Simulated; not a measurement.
# Zn8Ag6Co, a composed functional: a self-consistent calculation at fixed positions

Program: an electronic-structure code (development build), plane waves with its own PAW datasets. The system is an isolated atom, molecule or cluster in a periodic box.

## Input

Lengths are in Å, energies in eV and positions fractional. Keys for the starting density, mixing and convergence are left out.

```yaml
crystal:
  lattice:
    - [13.683644, 0.0, 0.0]
    - [0.0, 13.116482, 0.0]
    - [0.0, 0.0, 13.362101]
  atoms:
    - { symbol: Zn, position: [0.624530815, 0.367428796, 0.55275333] }
    - { symbol: Zn, position: [0.573819058, 0.675524492, 0.523463675] }
    - { symbol: Ag, position: [0.688973397, 0.541525842, 0.574970803] }
    - { symbol: Zn, position: [0.340402411, 0.479329394, 0.591334863] }
    - { symbol: Ag, position: [0.462030833, 0.347440454, 0.649546844] }
    - { symbol: Zn, position: [0.532021502, 0.521863757, 0.681488929] }
    - { symbol: Ag, position: [0.40918667, 0.649620202, 0.612760054] }
    - { symbol: Zn, position: [0.467203272, 0.464210259, 0.318511071] }
    - { symbol: Ag, position: [0.591338351, 0.344384862, 0.370667886] }
    - { symbol: Zn, position: [0.654201069, 0.514709764, 0.401588147] }
    - { symbol: Ag, position: [0.531815635, 0.648695984, 0.339117032] }
    - { symbol: Zn, position: [0.430374501, 0.324475508, 0.469837479] }
    - { symbol: Ag, position: [0.311026603, 0.447331405, 0.408166735] }
    - { symbol: Zn, position: [0.379725412, 0.623603956, 0.43487258] }
    - { symbol: Co, position: [0.498303556, 0.501251758, 0.499631852], spin: 3 }
kpoints:
  mp_grid: { grid: [1, 1, 1], shift: [0.0, 0.0, 0.0] }
magnetization:
  spin_polarized: true
scf:
  occupations: { method: fermi_dirac }
hamiltonian:
  pseudopotentials: { kind: paw }
  xc: { exchange: r2scan, correlation: pbesol }
total_charge: 1
basis:
  ecutwfc: 500
```

## Result

- Free energy: -77435.9359 eV per cell, -5162.3957 eV per atom (its zero depends on the PAW datasets)
- Energy extrapolated to zero smearing: -77435.7474 eV per cell
- Valence electrons: 226
- k-points at the start of the run: 1
- Spin: collinear

Electrons near each atom are the smooth valence density's integral over a sphere (radii in Å: Zn 1.40, Ag 1.40, Co 1.39). The spheres may overlap, only waves up to 11 Å⁻¹ are summed, and the values aren't ionic charges. The spin moments are the program's own, from other spheres that don't overlap.

| Atom | Electrons | Spin moment, μB |
|---|---|---|
| Zn 1 | 11.26 | 0.04 |
| Zn 2 | 11.25 | 0.06 |
| Ag 3 | 18.17 | 0.03 |
| Zn 4 | 11.30 | 0.04 |
| Ag 5 | 18.14 | 0.03 |
| Zn 6 | 11.22 | 0.04 |
| Ag 7 | 18.16 | 0.03 |
| Zn 8 | 11.33 | 0.03 |
| Ag 9 | 18.16 | 0.03 |
| Zn 10 | 11.36 | 0.04 |
| Ag 11 | 18.12 | 0.03 |
| Zn 12 | 11.31 | 0.06 |
| Ag 13 | 18.16 | 0.04 |
| Zn 14 | 11.34 | 0.04 |
| Co 15 | 16.81 | 1.74 |

Long-wave Fourier components of the smooth valence density, as its integral over the cell times exp(-iG·r), in electrons:

| h k l | d, Å | Re | Im |
|---|---|---|---|
| 1 0 0 | 13.684 | -172 | -0.60 |
| 0 0 1 | 13.362 | -170 | -5.65 |
| 0 1 0 | 13.117 | -168 | -3.68 |
| 1 0 1 | 9.560 | 128 | 4.43 |
| 1 0 -1 | 9.560 | 123 | -3.89 |
| 1 1 0 | 9.469 | 122 | 2.88 |
| 1 -1 0 | 9.469 | 123 | -1.56 |
| 0 1 1 | 9.360 | 125 | 6.05 |
| 0 1 -1 | 9.360 | 128 | -1.56 |
| 1 1 1 | 7.726 | -89.0 | -4.41 |
| 1 1 -1 | 7.726 | -88.7 | 1.36 |
| 1 -1 1 | 7.726 | -84.8 | -1.29 |
| 1 -1 -1 | 7.726 | -95.3 | 3.57 |
| 2 0 0 | 6.842 | 62.9 | 0.96 |

This state isn't known to be the ground state.
